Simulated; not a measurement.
# I6Cs2Te, a composed functional: a self-consistent calculation at fixed positions

Program: an electronic-structure code (development build), plane waves with its own PAW datasets. The cell matches entry 1534979 of the Crystallography Open Database, at 1.023 times its volume per atom.

## Input

Lengths are in Å, energies in eV and positions fractional. Keys for the starting density, mixing and convergence are left out.

```yaml
crystal:
  lattice:
    - [0.0, 5.895307, 5.895307]
    - [5.895307, 0.0, 5.895307]
    - [5.895307, 5.895307, 0.0]
  atoms:
    - { symbol: I, position: [0.75, 0.25, 0.25] }
    - { symbol: I, position: [0.25, 0.75, 0.25] }
    - { symbol: I, position: [0.25, 0.75, 0.75] }
    - { symbol: I, position: [0.75, 0.25, 0.75] }
    - { symbol: I, position: [0.25, 0.25, 0.75] }
    - { symbol: I, position: [0.75, 0.75, 0.25] }
    - { symbol: Cs, position: [0.25, 0.25, 0.25] }
    - { symbol: Cs, position: [0.75, 0.75, 0.75] }
    - { symbol: Te, position: [0.0, 0.0, 0.0] }
kpoints:
  mp_grid: { grid: [2, 2, 2], shift: [0, 0, 0] }
magnetization:
  spin_polarized: false
scf:
  occupations: { method: fermi_dirac }
hamiltonian:
  pseudopotentials: { kind: paw }
  xc:
    exchange: pbe
    correlation: pbe
    exx: { coeff: 0.456, omega: 0.289 }
basis:
  ecutwfc: 420
```

## Result

The hybrid ran on the mesh above. Its free energy and density were then corrected to a 3×3×3 mesh, by adding the change that a PBE run showed between the two meshes.

- Free energy: -63483.5161 eV per cell, -7053.7240 eV per atom (its zero depends on the PAW datasets)
- Valence electrons: 136
- k-points at the start of the run: 3
- Spin: not polarised

Electrons near each atom are the smooth valence density's integral over a sphere (radii in Å: I 1.40, Cs 1.40, Te 1.40). The spheres may overlap, only waves up to 11 Å⁻¹ are summed, and the values aren't ionic charges.

| Atom | Electrons |
|---|---|
| I 1 | 15.08 |
| I 2 | 15.08 |
| I 3 | 15.08 |
| I 4 | 15.08 |
| I 5 | 15.08 |
| I 6 | 15.08 |
| Cs 7 | 6.68 |
| Cs 8 | 6.68 |
| Te 9 | 13.73 |

Long-wave Fourier components of the smooth valence density, as its integral over the cell times exp(-iG·r), in electrons:

| h k l | d, Å | Re | Im |
|---|---|---|---|
| 0 0 1 | 6.807 | 14.0 | 0.00 |
| 0 1 0 | 6.807 | 14.0 | 0.00 |
| 1 0 0 | 6.807 | 14.0 | 0.00 |
| 1 1 1 | 6.807 | 14.0 | 0.00 |
| 0 1 1 | 5.895 | 29.6 | 0.00 |
| 1 0 1 | 5.895 | 29.6 | 0.00 |
| 1 1 0 | 5.895 | 29.6 | 0.00 |
| 1 2 1 | 4.169 | -4.38 | 0.00 |
| 2 1 1 | 4.169 | -4.38 | 0.00 |
| 0 1 -1 | 4.169 | -4.38 | 0.00 |
| 1 0 -1 | 4.169 | -4.38 | 0.00 |
| 1 1 2 | 4.169 | -4.38 | 0.00 |
| 1 -1 0 | 4.169 | -4.38 | 0.00 |
| 1 1 -1 | 3.555 | 10.5 | 0.00 |

This state isn't known to be the ground state.
